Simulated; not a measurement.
# As2Cs2H4O8, a composed functional: a self-consistent calculation at fixed positions

Program: an electronic-structure code (development build), plane waves with its own PAW datasets. The cell is strained, with displaced atoms. It was generated, and needn't be a real material.

## Input

Lengths are in Å, energies in eV and positions fractional. Keys for the starting density, mixing and convergence are left out.

```yaml
crystal:
  lattice:
    - [0.017458, 5.715003, 4.136123]
    - [0.031653, -5.554987, 3.910372]
    - [5.800624, -0.087369, -3.987316]
  atoms:
    - { symbol: As, position: [0.999695, 0.992718, 0.994377] }
    - { symbol: As, position: [0.751676, 0.247176, 0.497355] }
    - { symbol: Cs, position: [0.487517, 0.489619, 0.004769] }
    - { symbol: Cs, position: [0.251534, 0.744276, 0.509853] }
    - { symbol: H, position: [0.007585, 0.641302, 0.913457] }
    - { symbol: H, position: [0.732144, 0.094422, 0.086134] }
    - { symbol: H, position: [0.837233, 0.97907, 0.584097] }
    - { symbol: H, position: [0.401268, 0.264617, 0.423403] }
    - { symbol: O, position: [0.223811, 0.272689, 0.244189] }
    - { symbol: O, position: [0.033188, 0.976819, 0.764999] }
    - { symbol: O, position: [0.726898, 0.288434, 0.260382] }
    - { symbol: O, position: [0.025246, 0.470508, 0.746999] }
    - { symbol: O, position: [0.024948, 0.787759, 0.053839] }
    - { symbol: O, position: [0.736117, 0.960245, 0.944626] }
    - { symbol: O, position: [0.721431, 0.98358, 0.444184] }
    - { symbol: O, position: [0.533859, 0.272886, 0.552955] }
kpoints:
  mp_grid: { grid: [3, 3, 3], shift: [0.0, 0.0, 0.0] }
magnetization:
  spin_polarized: false
scf:
  occupations: { method: fermi_dirac }
  lower_state_search: "off"
hamiltonian:
  pseudopotentials: { kind: paw }
  xc: { exchange: r2scan, correlation: pbesol }
total_charge: -1
basis:
  ecutwfc: 500
```

## Result

- Free energy: -25750.6216 eV per cell, -1609.4138 eV per atom (its zero depends on the PAW datasets)
- Energy extrapolated to zero smearing: -25750.5926 eV per cell
- Valence electrons: 101
- k-points at the start of the run: 14
- Spin: not polarised

Electrons near each atom are the smooth valence density's integral over a sphere (radii in Å: As 1.40, Cs 1.40, H 0.66, O 0.95). The spheres may overlap, only waves up to 11 Å⁻¹ are summed, and the values aren't ionic charges.

| Atom | Electrons |
|---|---|
| As 1 | 16.77 |
| As 2 | 16.38 |
| Cs 3 | 6.72 |
| Cs 4 | 6.71 |
| H 5 | 0.82 |
| H 6 | 0.74 |
| H 7 | 0.86 |
| H 8 | 0.94 |
| O 9 | 5.72 |
| O 10 | 5.81 |
| O 11 | 5.76 |
| O 12 | 5.73 |
| O 13 | 6.02 |
| O 14 | 5.91 |
| O 15 | 6.02 |
| O 16 | 5.93 |

Long-wave Fourier components of the smooth valence density, as its integral over the cell times exp(-iG·r), in electrons:

| h k l | d, Å | Re | Im |
|---|---|---|---|
| 0 0 1 | 5.825 | 0.23 | 0.42 |
| 1 0 0 | 5.811 | 17.0 | 16.3 |
| 1 0 -1 | 5.768 | 16.8 | -18.3 |
| 0 1 0 | 5.653 | 16.7 | -16.4 |
| 1 -1 0 | 5.632 | 0.65 | -0.36 |
| 0 1 -1 | 5.598 | 17.8 | 17.0 |
| 1 -1 -1 | 4.055 | 34.2 | -1.05 |
| 1 -1 1 | 4.043 | 33.5 | -0.86 |
| 1 1 -1 | 4.021 | 0.03 | 0.62 |
| 1 0 1 | 3.369 | 18.5 | -1.25 |
| 1 0 -2 | 3.344 | 2.78 | 15.6 |
| 0 1 1 | 3.340 | 0.99 | 18.9 |
| 2 0 -1 | 3.336 | 28.0 | -18.3 |
| 1 1 0 | 3.328 | 28.2 | 20.1 |

This state isn't known to be the ground state.
